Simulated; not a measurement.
# RhF6Ba, PBE: a self-consistent calculation at fixed positions

Program: an electronic-structure code (development build), plane waves with its own PAW datasets. The cell is a known structure type with other elements put in, then strained and with its atoms displaced. It was generated, and needn't be a real material.

## Input

Lengths are in Å, energies in eV and positions fractional. Keys for the starting density, mixing and convergence are left out.

```yaml
crystal:
  lattice:
    - [3.596505, 2.018975, 2.345587]
    - [-3.680486, 2.138967, 2.367987]
    - [0.061926, -4.261446, 2.447835]
  atoms:
    - { symbol: Rh, position: [0.988988, 0.987858, 0.988454] }
    - { symbol: F, position: [0.22936, 0.346465, 0.949597] }
    - { symbol: F, position: [0.925323, 0.222173, 0.322213] }
    - { symbol: F, position: [0.329595, 0.942404, 0.251654] }
    - { symbol: F, position: [0.743927, 0.677266, 0.065402] }
    - { symbol: F, position: [0.065384, 0.760238, 0.671735] }
    - { symbol: F, position: [0.683407, 0.061739, 0.776707] }
    - { symbol: Ba, position: [0.505924, 0.497066, 0.490238] }
kpoints:
  mp_grid: { grid: [4, 4, 4], shift: [0.5, 0.0, 0.0] }
magnetization:
  spin_polarized: false
scf:
  occupations: { method: fermi_dirac }
  lower_state_search: "off"
hamiltonian:
  pseudopotentials: { kind: paw }
  xc: pbe
basis:
  ecutwfc: 420
```

## Result

- Free energy: -17205.4090 eV per cell, -2150.6761 eV per atom (its zero depends on the PAW datasets)
- Energy extrapolated to zero smearing: -17205.2836 eV per cell
- Valence electrons: 69
- k-points at the start of the run: 32
- Spin: not polarised

Electrons near each atom are the smooth valence density's integral over a sphere (radii in Å: Rh 1.40, F 0.96, Ba 1.40). The spheres may overlap, only waves up to 11 Å⁻¹ are summed, and the values aren't ionic charges.

| Atom | Electrons |
|---|---|
| Rh 1 | 17.16 |
| F 2 | 6.68 |
| F 3 | 6.71 |
| F 4 | 6.68 |
| F 5 | 6.72 |
| F 6 | 6.73 |
| F 7 | 6.76 |
| Ba 8 | 7.33 |

Long-wave Fourier components of the smooth valence density, as its integral over the cell times exp(-iG·r), in electrons:

| h k l | d, Å | Re | Im |
|---|---|---|---|
| 0 0 1 | 4.814 | 14.5 | -0.22 |
| 0 1 0 | 4.751 | 14.3 | 1.31 |
| 1 0 0 | 4.649 | 13.8 | 1.71 |
| 0 1 -1 | 3.706 | 13.8 | 0.23 |
| 1 -1 0 | 3.637 | 13.8 | 1.57 |
| 1 0 -1 | 3.602 | 13.5 | -0.61 |
| 1 0 1 | 3.136 | 8.17 | 3.10 |
| 0 1 1 | 3.130 | 6.87 | 0.79 |
| 1 1 0 | 3.079 | 9.23 | 1.89 |
| 1 -1 1 | 2.931 | 16.0 | 2.24 |
| 1 -1 -1 | 2.874 | 16.0 | 2.39 |
| 1 1 -1 | 2.866 | 15.7 | 1.32 |
| 0 0 2 | 2.407 | 2.75 | 2.28 |
| 1 1 1 | 2.386 | -21.8 | 2.49 |

This state isn't known to be the ground state.
